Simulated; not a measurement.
# Pd2As4, a composed functional: a self-consistent calculation at fixed positions

Program: an electronic-structure code (development build), plane waves with its own PAW datasets. The cell is disordered. It was generated, and needn't be a real material.

## Input

Lengths are in Å, energies in eV and positions fractional. Keys for the starting density, mixing and convergence are left out.

```yaml
crystal:
  lattice:
    - [5.767705, 0.527159, 0.205097]
    - [1.007963, 4.892676, -0.242786]
    - [0.69482, 0.371505, 5.054771]
  atoms:
    - { symbol: Pd, position: [0.480761, 0.165232, 0.454346] }
    - { symbol: Pd, position: [0.988235, 0.675147, 0.290739] }
    - { symbol: As, position: [0.783854, 0.886388, 0.829573] }
    - { symbol: As, position: [0.488377, 0.440113, 0.939608] }
    - { symbol: As, position: [0.292662, 0.998299, 0.025651] }
    - { symbol: As, position: [0.977884, 0.324303, 0.736824] }
kpoints:
  mp_grid: { grid: [4, 4, 4], shift: [0.0, 0.0, 0.0] }
magnetization:
  spin_polarized: false
scf:
  occupations: { method: fermi_dirac, width: 0.079 }
  lower_state_search: "off"
hamiltonian:
  pseudopotentials: { kind: paw }
  xc: { exchange: r2scan, correlation: pbesol }
basis:
  ecutwfc: 500
```

## Result

- Free energy: -33465.4639 eV per cell, -5577.5773 eV per atom (its zero depends on the PAW datasets)
- Energy extrapolated to zero smearing: -33465.4279 eV per cell
- Valence electrons: 96
- k-points at the start of the run: 36
- Spin: not polarised

Electrons near each atom are the smooth valence density's integral over a sphere (radii in Å: Pd 1.40, As 1.40). The spheres may overlap, only waves up to 11 Å⁻¹ are summed, and the values aren't ionic charges.

| Atom | Electrons |
|---|---|
| Pd 1 | 16.99 |
| Pd 2 | 17.00 |
| As 3 | 13.84 |
| As 4 | 13.84 |
| As 5 | 13.84 |
| As 6 | 13.84 |

Long-wave Fourier components of the smooth valence density, as the integral over the cell of the density times exp(-iG·r), in electrons:

| h k l | d, Å | Re | Im |
|---|---|---|---|
| 1 0 0 | 5.470 | -0.70 | 0.28 |
| 0 0 1 | 5.035 | 10.8 | 7.32 |
| 0 1 0 | 4.790 | 5.48 | -6.97 |
| 1 1 0 | 4.250 | -18.0 | 16.4 |
| 1 0 1 | 4.064 | -16.5 | -4.91 |
| 1 1 1 | 3.481 | 25.5 | -8.53 |
| 0 1 -1 | 3.471 | -12.1 | 7.73 |
| 0 1 1 | 3.470 | 13.8 | 8.98 |
| 1 0 -1 | 3.426 | 7.98 | -5.14 |
| 1 -1 0 | 3.183 | -0.10 | -20.7 |
| 1 1 -1 | 3.056 | 1.26 | -16.4 |
| 1 -1 1 | 2.820 | -10.8 | 13.2 |
| 2 0 0 | 2.735 | 22.9 | 16.8 |
| 2 1 0 | 2.732 | -25.7 | -10.8 |

This state isn't known to be the ground state.
